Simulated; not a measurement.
# Tm2Cr2Ge6, r2SCAN +U: a self-consistent calculation at fixed positions

Program: an electronic-structure code (development build), plane waves with its own PAW datasets. The cell is disordered. It was generated, and needn't be a real material.

## Input

Lengths are in Å, energies in eV and positions fractional. Keys for the starting density, mixing and convergence are left out.

```yaml
crystal:
  lattice:
    - [5.18923, 0.868111, 0.82677]
    - [-0.686889, 5.578733, 0.710455]
    - [-0.841128, 0.705438, 6.215626]
  atoms:
    - { symbol: Tm, position: [0.649694, 0.065002, 0.394311] }
    - { symbol: Tm, position: [0.609883, 0.414288, 0.908764] }
    - { symbol: Cr, position: [0.781053, 0.542716, 0.444015] }
    - { symbol: Cr, position: [0.112721, 0.50191, 0.743076] }
    - { symbol: Ge, position: [0.200812, 0.102511, 0.018944] }
    - { symbol: Ge, position: [0.142186, 0.850103, 0.410265] }
    - { symbol: Ge, position: [0.952544, 0.749493, 0.068889] }
    - { symbol: Ge, position: [0.330833, 0.878031, 0.753113] }
    - { symbol: Ge, position: [0.190271, 0.34656, 0.283308] }
    - { symbol: Ge, position: [0.458812, 0.740585, 0.167423] }
kpoints:
  mp_grid: { grid: [4, 4, 3], shift: [0.5, 0.0, 0.0] }
magnetization:
  spin_polarized: false
scf:
  occupations: { method: gaussian, width: 0.1914 }
hamiltonian:
  pseudopotentials: { kind: paw }
  xc: r2scan
  hubbard:
    projectors: all-electron-ortho-atomic
    sites: [{ species: Cr, l: d, u_eff: 5.8 }]
basis:
  ecutwfc: 500
```

## Result

- Free energy: -58410.6440 eV per cell, -5841.0644 eV per atom (its zero depends on the PAW datasets)
- Energy extrapolated to zero smearing: -58410.4503 eV per cell
- Valence electrons: 158
- k-points at the start of the run: 24
- Spin: not polarised

Electrons near each atom are the smooth valence density's integral over a sphere (radii in Å: Tm 1.40, Cr 1.40, Ge 1.40). The spheres may overlap, only waves up to 11 Å⁻¹ are summed, and the values aren't ionic charges.

| Atom | Electrons |
|---|---|
| Tm 1 | 21.00 |
| Tm 2 | 21.00 |
| Cr 3 | 13.47 |
| Cr 4 | 13.41 |
| Ge 5 | 13.50 |
| Ge 6 | 13.43 |
| Ge 7 | 13.18 |
| Ge 8 | 13.22 |
| Ge 9 | 13.12 |
| Ge 10 | 13.42 |

Eigenvalues of the Hubbard occupation matrices (for one spin):

- Cr 3 3d: 0.06 0.07 0.78 0.82 0.90
- Cr 4 3d: 0.05 0.06 0.65 0.89 0.91

Long-wave Fourier components of the smooth valence density, as its integral over the cell times exp(-iG·r), in electrons:

| h k l | d, Å | Re | Im |
|---|---|---|---|
| 0 0 1 | 6.110 | 5.80 | -17.4 |
| 0 1 0 | 5.478 | -4.77 | 10.7 |
| 1 0 0 | 5.314 | -5.76 | -9.90 |
| 0 1 1 | 4.698 | -8.64 | -18.3 |
| 1 0 1 | 4.064 | 1.33 | -13.5 |
| 1 0 -1 | 3.958 | -11.2 | -9.34 |
| 1 1 0 | 3.920 | 0.21 | -5.84 |
| 1 -1 0 | 3.717 | -13.9 | -22.0 |
| 0 1 -1 | 3.654 | -14.0 | 13.8 |
| 1 1 1 | 3.642 | 19.8 | -2.50 |
| 1 -1 -1 | 3.410 | 13.1 | -3.44 |
| 0 0 2 | 3.055 | 4.49 | 30.5 |
| 1 1 -1 | 3.038 | 1.51 | -23.4 |
| 0 1 2 | 3.003 | 30.7 | -4.92 |

This state isn't known to be the ground state.
